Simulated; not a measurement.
# Zr6Bi6, PBE with spin-orbit coupling: a self-consistent calculation at fixed positions

Program: an electronic-structure code (development build), plane waves with its own PAW datasets. The cell is strained, with displaced atoms. It was generated, and needn't be a real material.

## Input

Lengths are in Å, energies in eV and positions fractional. Keys for the starting density, mixing and convergence are left out.

```yaml
crystal:
  lattice:
    - [3.924967, -0.020289, 0.004252]
    - [1.990803, -5.528319, 0.045525]
    - [-0.01579, 0.115448, -14.437432]
  atoms:
    - { symbol: Zr, position: [0.116782, 0.875138, 0.899249] }
    - { symbol: Zr, position: [0.970955, 0.126173, 0.400806] }
    - { symbol: Zr, position: [0.933093, 0.163411, 0.106374] }
    - { symbol: Zr, position: [0.099617, 0.845662, 0.6091] }
    - { symbol: Zr, position: [0.39272, 0.237244, 0.746394] }
    - { symbol: Zr, position: [0.538703, 0.777614, 0.236254] }
    - { symbol: Bi, position: [0.692355, 0.656093, 0.737416] }
    - { symbol: Bi, position: [0.334053, 0.385669, 0.23531] }
    - { symbol: Bi, position: [0.582958, 0.68027, 0.447928] }
    - { symbol: Bi, position: [0.31233, 0.329441, 0.960474] }
    - { symbol: Bi, position: [0.348742, 0.28321, 0.562558] }
    - { symbol: Bi, position: [0.642826, 0.696415, 0.045926] }
kpoints:
  mp_grid: { grid: [5, 3, 2], shift: [0.0, 0.5, 0.0] }
magnetization:
  noncollinear: true
  spin_orbit: true
scf:
  occupations: { method: fermi_dirac }
hamiltonian:
  pseudopotentials: { kind: paw_fr }
  xc: pbe
basis:
  ecutwfc: 420
```

## Result

- Free energy: -99740.5198 eV per cell, -8311.7100 eV per atom (its zero depends on the PAW datasets)
- Energy extrapolated to zero smearing: -99740.3990 eV per cell
- Valence electrons: 162
- k-points at the start of the run: 16
- Spin: spinor wavefunctions, with every site's spin moment under 0.01 μB

Electrons near each atom are the smooth valence density's integral over a sphere (radii in Å: Zr 1.40, Bi 1.40). The spheres may overlap, only waves up to 11 Å⁻¹ are summed, and the values aren't ionic charges.

| Atom | Electrons |
|---|---|
| Zr 1 | 9.89 |
| Zr 2 | 9.85 |
| Zr 3 | 10.01 |
| Zr 4 | 10.00 |
| Zr 5 | 9.97 |
| Zr 6 | 10.01 |
| Bi 7 | 13.11 |
| Bi 8 | 13.12 |
| Bi 9 | 13.02 |
| Bi 10 | 13.06 |
| Bi 11 | 13.10 |
| Bi 12 | 13.12 |

Long-wave Fourier components of the smooth valence density, as its integral over the cell times exp(-iG·r), in electrons:

| h k l | d, Å | Re | Im |
|---|---|---|---|
| 0 0 1 | 14.436 | 1.82 | 0.64 |
| 0 0 2 | 7.218 | 6.70 | -9.57 |
| 0 1 0 | 5.517 | -7.34 | 1.54 |
| 0 1 -1 | 5.181 | 0.34 | -3.14 |
| 0 1 1 | 5.127 | -5.65 | 1.43 |
| 0 0 3 | 4.812 | 3.12 | -0.55 |
| 0 1 -2 | 4.417 | 7.14 | -4.35 |
| 0 1 2 | 4.350 | 2.19 | 1.12 |
| 1 1 0 | 3.710 | -7.62 | -8.55 |
| 1 0 0 | 3.686 | -19.4 | -11.4 |
| 0 1 -3 | 3.655 | -9.37 | 2.04 |
| 0 0 4 | 3.609 | 18.7 | 10.9 |
| 1 1 -1 | 3.599 | 7.65 | 7.69 |
| 0 1 3 | 3.598 | 5.81 | 1.84 |

This state isn't known to be the ground state.
